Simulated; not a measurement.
# Na2N4P2, r2SCAN: a self-consistent calculation at fixed positions

Program: an electronic-structure code (development build), plane waves with its own PAW datasets. The cell matches entry 1537232 of the Crystallography Open Database, at 1.014 times its volume per atom.

## Input

Lengths are in Å, energies in eV and positions fractional. Keys for the starting density, mixing and convergence are left out.

```yaml
crystal:
  lattice:
    - [-2.497549, 2.497549, 3.504134]
    - [2.497549, -2.497549, 3.504134]
    - [2.497549, 2.497549, -3.504134]
  atoms:
    - { symbol: Na, position: [0.5, 0.5, 0.0] }
    - { symbol: Na, position: [0.25, 0.75, 0.5] }
    - { symbol: "N", position: [0.375, 0.2489, 0.3739] }
    - { symbol: "N", position: [0.7511, 0.125, 0.1261] }
    - { symbol: "N", position: [0.875, 0.0011, 0.6261] }
    - { symbol: "N", position: [0.9989, 0.625, 0.8739] }
    - { symbol: P, position: [0.0, 0.0, 0.0] }
    - { symbol: P, position: [0.75, 0.25, 0.5] }
kpoints:
  mp_grid: { grid: [5, 5, 5], shift: [0.5, 0.5, 0.5] }
magnetization:
  spin_polarized: false
scf:
  occupations: { method: fermi_dirac, width: 0.0107 }
  lower_state_search: "off"
hamiltonian:
  pseudopotentials: { kind: paw }
  xc: r2scan
basis:
  ecutwfc: 500
```

## Result

- Free energy: -6041.2241 eV per cell, -755.1530 eV per atom (its zero depends on the PAW datasets)
- Energy extrapolated to zero smearing: -6041.2241 eV per cell
- Valence electrons: 48
- k-points at the start of the run: 18
- Spin: not polarised

Electrons near each atom are the smooth valence density's integral over a sphere (radii in Å: Na 1.40, N 1.02, P 1.39). The spheres may overlap, only waves up to 11 Å⁻¹ are summed, and the values aren't ionic charges.

| Atom | Electrons |
|---|---|
| Na 1 | 8.45 |
| Na 2 | 8.45 |
| N 3 | 5.36 |
| N 4 | 5.36 |
| N 5 | 5.36 |
| N 6 | 5.36 |
| P 7 | 7.59 |
| P 8 | 7.59 |

Long-wave Fourier components of the smooth valence density, as its integral over the cell times exp(-iG·r), in electrons:

| h k l | d, Å | Re | Im |
|---|---|---|---|
| 0 1 0 | 4.068 | -0.63 | 0.63 |
| 0 1 -1 | 4.068 | -0.63 | -0.63 |
| 1 0 0 | 4.068 | -0.63 | -0.63 |
| 1 0 -1 | 4.068 | -0.63 | 0.63 |
| 1 -1 1 | 2.498 | 8.17 | 0.00 |
| 1 -1 -1 | 2.498 | 8.17 | 0.00 |
| 0 2 -1 | 2.488 | 14.0 | -8.43 |
| 1 1 0 | 2.488 | 14.0 | 8.43 |
| 1 1 -2 | 2.488 | 14.0 | 8.43 |
| 2 0 -1 | 2.488 | 14.0 | -8.43 |
| 0 1 1 | 2.128 | -10.9 | -4.11 |
| 0 1 -2 | 2.128 | -4.11 | 10.9 |
| 1 0 1 | 2.128 | -4.11 | 10.9 |
| 1 0 -2 | 2.128 | -10.9 | -4.11 |

This state isn't known to be the ground state.
